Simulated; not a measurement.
# Pt4P8, a composed functional: a self-consistent calculation at fixed positions

Program: an electronic-structure code (development build), plane waves with its own PAW datasets. The cell is a known structure type with other elements put in, then strained and with its atoms displaced. It was generated, and needn't be a real material.

## Input

Lengths are in Å, energies in eV and positions fractional. Keys for the starting density, mixing and convergence are left out.

```yaml
crystal:
  lattice:
    - [5.784519, -0.027132, 0.008822]
    - [-0.027132, 5.476571, -0.077863]
    - [0.008822, -0.077863, 5.572985]
  atoms:
    - { symbol: Pt, position: [0.969478, 0.01245, 0.978513] }
    - { symbol: Pt, position: [0.493606, 0.018295, 0.489202] }
    - { symbol: Pt, position: [0.485737, 0.493885, 0.027486] }
    - { symbol: Pt, position: [0.955766, 0.462036, 0.52149] }
    - { symbol: P, position: [0.339278, 0.401047, 0.353469] }
    - { symbol: P, position: [0.167213, 0.625083, 0.887456] }
    - { symbol: P, position: [0.870991, 0.12449, 0.613566] }
    - { symbol: P, position: [0.57805, 0.880369, 0.127172] }
    - { symbol: P, position: [0.615082, 0.650583, 0.615078] }
    - { symbol: P, position: [0.85979, 0.390172, 0.08981] }
    - { symbol: P, position: [0.122747, 0.884895, 0.412439] }
    - { symbol: P, position: [0.343126, 0.114905, 0.890943] }
kpoints:
  mp_grid: { grid: [3, 4, 3], shift: [0.5, 0.0, 0.0] }
magnetization:
  spin_polarized: false
scf:
  occupations: { method: gaussian, width: 0.0433 }
  lower_state_search: "off"
hamiltonian:
  pseudopotentials: { kind: paw }
  xc: { exchange: rpw86, correlation: lyp }
basis:
  ecutwfc: 420
```

## Result

- Free energy: -56501.7709 eV per cell, -4708.4809 eV per atom (its zero depends on the PAW datasets)
- Energy extrapolated to zero smearing: -56501.7704 eV per cell
- Valence electrons: 112
- k-points at the start of the run: 19
- Spin: not polarised

Electrons near each atom are the smooth valence density's integral over a sphere (radii in Å: Pt 1.40, P 1.39). The spheres may overlap, only waves up to 11 Å⁻¹ are summed, and the values aren't ionic charges.

| Atom | Electrons |
|---|---|
| Pt 1 | 17.53 |
| Pt 2 | 17.69 |
| Pt 3 | 18.01 |
| Pt 4 | 17.68 |
| P 5 | 5.30 |
| P 6 | 5.10 |
| P 7 | 6.04 |
| P 8 | 5.32 |
| P 9 | 4.97 |
| P 10 | 5.08 |
| P 11 | 4.89 |
| P 12 | 5.12 |

Long-wave Fourier components of the smooth valence density, as its integral over the cell times exp(-iG·r), in electrons:

| h k l | d, Å | Re | Im |
|---|---|---|---|
| 1 0 0 | 5.784 | -1.42 | 2.91 |
| 0 0 1 | 5.571 | 0.18 | 0.55 |
| 0 1 0 | 5.475 | 0.58 | -6.15 |
| 1 0 1 | 4.019 | -1.93 | 4.97 |
| 1 0 -1 | 4.007 | 0.84 | -9.91 |
| 1 -1 0 | 3.995 | -0.85 | 3.39 |
| 0 1 -1 | 3.961 | -1.37 | 0.19 |
| 1 1 0 | 3.957 | 2.09 | -3.92 |
| 0 1 1 | 3.851 | -1.03 | 4.24 |
| 1 -1 1 | 3.282 | 38.9 | 4.03 |
| 1 1 -1 | 3.255 | 37.1 | 7.19 |
| 1 -1 -1 | 3.213 | 39.1 | 6.21 |
| 1 1 1 | 3.199 | 39.4 | 6.55 |
| 2 0 0 | 2.892 | 38.1 | 12.4 |

This state isn't known to be the ground state.
